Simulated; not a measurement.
# BaMgO6N2, PBE: a self-consistent calculation at fixed positions

Program: an electronic-structure code (development build), plane waves with its own PAW datasets. The cell is a known structure type with other elements put in, at an estimated volume. It was generated, and needn't be a real material.

## Input

Lengths are in Å, energies in eV and positions fractional. Keys for the starting density, mixing and convergence are left out.

```yaml
crystal:
  lattice:
    - [5.033571, 0.0, 0.0]
    - [-2.516786, 4.359204, 0.0]
    - [-2.516786, 1.453068, 5.597922]
  atoms:
    - { symbol: Ba, position: [0.5, 0.5, 0.5] }
    - { symbol: Mg, position: [0.0, 0.0, 0.0] }
    - { symbol: O, position: [0.11132, 0.44932, 0.77334] }
    - { symbol: O, position: [0.55068, 0.88866, 0.77334] }
    - { symbol: O, position: [0.11134, 0.88868, 0.77334] }
    - { symbol: O, position: [0.44932, 0.11132, 0.22666] }
    - { symbol: O, position: [0.88866, 0.55068, 0.22666] }
    - { symbol: O, position: [0.88868, 0.11134, 0.22666] }
    - { symbol: "N", position: [0.26072, 0.73928, 0.78216] }
    - { symbol: "N", position: [0.73928, 0.26072, 0.21784] }
kpoints:
  mp_grid: { grid: [4, 4, 3], shift: [0.5, 0.5, 0.5] }
magnetization:
  spin_polarized: false
scf:
  occupations: { method: fermi_dirac }
  lower_state_search: "off"
hamiltonian:
  pseudopotentials: { kind: paw }
  xc: pbe
basis:
  ecutwfc: 420
```

## Result

- Free energy: -12041.6490 eV per cell, -1204.1649 eV per atom (its zero depends on the PAW datasets)
- Energy extrapolated to zero smearing: -12041.5686 eV per cell
- Valence electrons: 66
- k-points at the start of the run: 16
- Spin: not polarised

Electrons near each atom are the smooth valence density's integral over a sphere (radii in Å: Ba 1.40, Mg 1.40, O 0.95, N 1.02). The spheres may overlap, only waves up to 11 Å⁻¹ are summed, and the values aren't ionic charges.

| Atom | Electrons |
|---|---|
| Ba 1 | 7.32 |
| Mg 2 | 9.60 |
| O 3 | 6.01 |
| O 4 | 6.01 |
| O 5 | 6.01 |
| O 6 | 6.01 |
| O 7 | 6.01 |
| O 8 | 6.01 |
| N 9 | 6.60 |
| N 10 | 6.60 |

Long-wave Fourier components of the smooth valence density, as its integral over the cell times exp(-iG·r), in electrons:

| h k l | d, Å | Re | Im |
|---|---|---|---|
| 0 0 1 | 5.598 | 8.27 | 0.00 |
| 1 0 0 | 4.219 | 8.10 | 0.00 |
| 1 -1 -1 | 4.219 | 8.10 | 0.00 |
| 0 1 0 | 4.219 | 8.10 | 0.00 |
| 1 0 -1 | 3.869 | -3.09 | 0.00 |
| 1 -1 0 | 3.869 | -3.09 | 0.00 |
| 0 1 1 | 3.869 | -3.09 | 0.00 |
| 0 1 -1 | 3.024 | 25.7 | 0.00 |
| 1 0 1 | 3.024 | 25.7 | 0.00 |
| 1 -1 -2 | 3.024 | 25.7 | 0.00 |
| 0 0 2 | 2.799 | -19.5 | 0.00 |
| 0 1 2 | 2.661 | -4.55 | 0.00 |
| 1 0 -2 | 2.661 | -4.55 | 0.00 |
| 1 -1 1 | 2.661 | -4.55 | 0.00 |

This state isn't known to be the ground state.
